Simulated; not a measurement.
# PdBi2, PBEsol +U: a self-consistent calculation at fixed positions

Program: an electronic-structure code (development build), plane waves with its own PAW datasets. The cell is strained, with displaced atoms. It was generated, and needn't be a real material.

## Input

Lengths are in Å, energies in eV and positions fractional. Keys for the starting density, mixing and convergence are left out.

```yaml
crystal:
  lattice:
    - [-0.045265, 3.361598, -0.028236]
    - [3.370671, -0.045265, -0.090392]
    - [1.837237, 1.712685, -6.457083]
  atoms:
    - { symbol: Pd, position: [0.929935, 0.005429, 0.074108] }
    - { symbol: Bi, position: [0.41663, 0.318264, 0.249971] }
    - { symbol: Bi, position: [0.586034, 0.620561, 0.723788] }
kpoints:
  mp_grid: { grid: [6, 6, 3], shift: [0.0, 0.0, 0.5] }
magnetization:
  spin_polarized: false
scf:
  occupations: { method: cold, width: 0.0202 }
  lower_state_search: "off"
hamiltonian:
  pseudopotentials: { kind: paw }
  xc: pbesol
  hubbard:
    projectors: all-electron-ortho-atomic
    sites: [{ species: Pd, l: d, u_eff: 2.94 }]
basis:
  ecutwfc: 420
```

## Result

- Free energy: -31389.2289 eV per cell, -10463.0763 eV per atom (its zero depends on the PAW datasets)
- Energy extrapolated to zero smearing: -31389.2289 eV per cell
- Valence electrons: 48
- k-points at the start of the run: 56
- Spin: not polarised

Electrons near each atom are the smooth valence density's integral over a sphere (radii in Å: Pd 1.40, Bi 1.40). The spheres may overlap, only waves up to 11 Å⁻¹ are summed, and the values aren't ionic charges.

| Atom | Electrons |
|---|---|
| Pd 1 | 17.70 |
| Bi 2 | 13.13 |
| Bi 3 | 12.73 |

Eigenvalues of the Hubbard occupation matrices (for one spin):

- Pd 1 4d: 0.90 0.95 0.96 0.97 0.97

Long-wave Fourier components of the smooth valence density, as its integral over the cell times exp(-iG·r), in electrons:

| h k l | d, Å | Re | Im |
|---|---|---|---|
| 0 0 1 | 6.390 | 12.4 | -7.48 |
| 0 1 1 | 3.300 | -1.69 | -9.59 |
| 1 0 1 | 3.264 | 5.01 | -0.82 |
| 1 0 0 | 3.236 | -3.42 | 5.41 |
| 0 1 0 | 3.212 | 2.68 | -2.34 |
| 0 0 2 | 3.195 | -9.08 | -12.6 |
| 0 1 2 | 2.714 | 15.3 | -5.45 |
| 1 0 2 | 2.662 | 21.9 | -3.00 |
| 1 0 -1 | 2.615 | 14.0 | 7.53 |
| 0 1 -1 | 2.574 | 20.4 | 5.51 |
| 1 -1 0 | 2.412 | 19.1 | 2.23 |
| 1 1 1 | 2.346 | 20.1 | 2.42 |
| 1 -1 -1 | 2.276 | 8.56 | 6.22 |
| 1 1 2 | 2.239 | 4.95 | -5.31 |

This state isn't known to be the ground state.
